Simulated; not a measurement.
# N8TaCs3, a composed functional: a self-consistent calculation at fixed positions

Program: an electronic-structure code (development build), plane waves with its own PAW datasets. The cell is a known structure type with other elements put in, then strained and with its atoms displaced. It was generated, and needn't be a real material.

## Input

Lengths are in Å, energies in eV and positions fractional. Keys for the starting density, mixing and convergence are left out.

```yaml
crystal:
  lattice:
    - [-3.558768, 3.538536, 4.026752]
    - [3.565565, -3.557265, 4.049083]
    - [3.552623, 3.55112, -4.043136]
  atoms:
    - { symbol: "N", position: [0.337273, 0.339524, 0.268223] }
    - { symbol: "N", position: [0.658624, 0.933158, 0.998613] }
    - { symbol: "N", position: [0.072908, 0.065653, 0.729413] }
    - { symbol: "N", position: [0.928097, 0.658383, 0.987833] }
    - { symbol: Ta, position: [0.008201, 0.007304, 0.006727] }
    - { symbol: Cs, position: [0.500349, 0.500937, 0.999457] }
    - { symbol: "N", position: [0.269925, 0.273535, 0.422328] }
    - { symbol: "N", position: [0.722055, 0.157768, 0.994673] }
    - { symbol: "N", position: [0.838382, 0.846955, 0.573034] }
    - { symbol: "N", position: [0.157018, 0.726905, 0.99614] }
    - { symbol: Cs, position: [0.752212, 0.25677, 0.502096] }
    - { symbol: Cs, position: [0.246482, 0.74996, 0.495926] }
kpoints:
  mp_grid: { grid: [4, 4, 4], shift: [0.5, 0.5, 0.5] }
magnetization:
  spin_polarized: false
scf:
  occupations: { method: fermi_dirac, width: 0.0101 }
  lower_state_search: "off"
hamiltonian:
  pseudopotentials: { kind: paw }
  xc: { exchange: r2scan, correlation: pbe }
basis:
  ecutwfc: 500
```

## Result

- Free energy: -30072.4707 eV per cell, -2506.0392 eV per atom (its zero depends on the PAW datasets)
- Energy extrapolated to zero smearing: -30072.4707 eV per cell
- Valence electrons: 80
- k-points at the start of the run: 32
- Spin: not polarised

Electrons near each atom are the smooth valence density's integral over a sphere (radii in Å: N 1.02, Ta 1.40, Cs 1.40). The spheres may overlap, only waves up to 11 Å⁻¹ are summed, and the values aren't ionic charges.

| Atom | Electrons |
|---|---|
| N 1 | 5.04 |
| N 2 | 4.92 |
| N 3 | 4.94 |
| N 4 | 4.97 |
| Ta 5 | 11.59 |
| Cs 6 | 6.81 |
| N 7 | 5.04 |
| N 8 | 4.91 |
| N 9 | 4.93 |
| N 10 | 4.96 |
| Cs 11 | 6.79 |
| Cs 12 | 6.78 |

Long-wave Fourier components of the smooth valence density, as its integral over the cell times exp(-iG·r), in electrons:

| h k l | d, Å | Re | Im |
|---|---|---|---|
| 0 1 0 | 5.344 | 10.5 | -0.50 |
| 0 1 -1 | 5.340 | 11.2 | -0.24 |
| 1 0 -1 | 5.335 | 10.9 | -0.41 |
| 1 0 0 | 5.316 | 10.7 | -0.56 |
| 1 -1 0 | 5.027 | 12.4 | -0.28 |
| 0 0 1 | 5.019 | 12.7 | 0.05 |
| 1 1 -1 | 4.038 | 2.47 | -0.23 |
| 1 -1 -1 | 3.559 | 3.81 | 0.41 |
| 1 -1 1 | 3.545 | 4.58 | -0.84 |
| 0 2 -1 | 3.155 | 11.8 | -13.6 |
| 1 1 -2 | 3.149 | 12.8 | 12.4 |
| 1 1 0 | 3.143 | 11.8 | 11.7 |
| 2 0 -1 | 3.141 | 12.3 | -12.9 |
| 1 -2 0 | 2.965 | 1.21 | 11.3 |

This state isn't known to be the ground state.
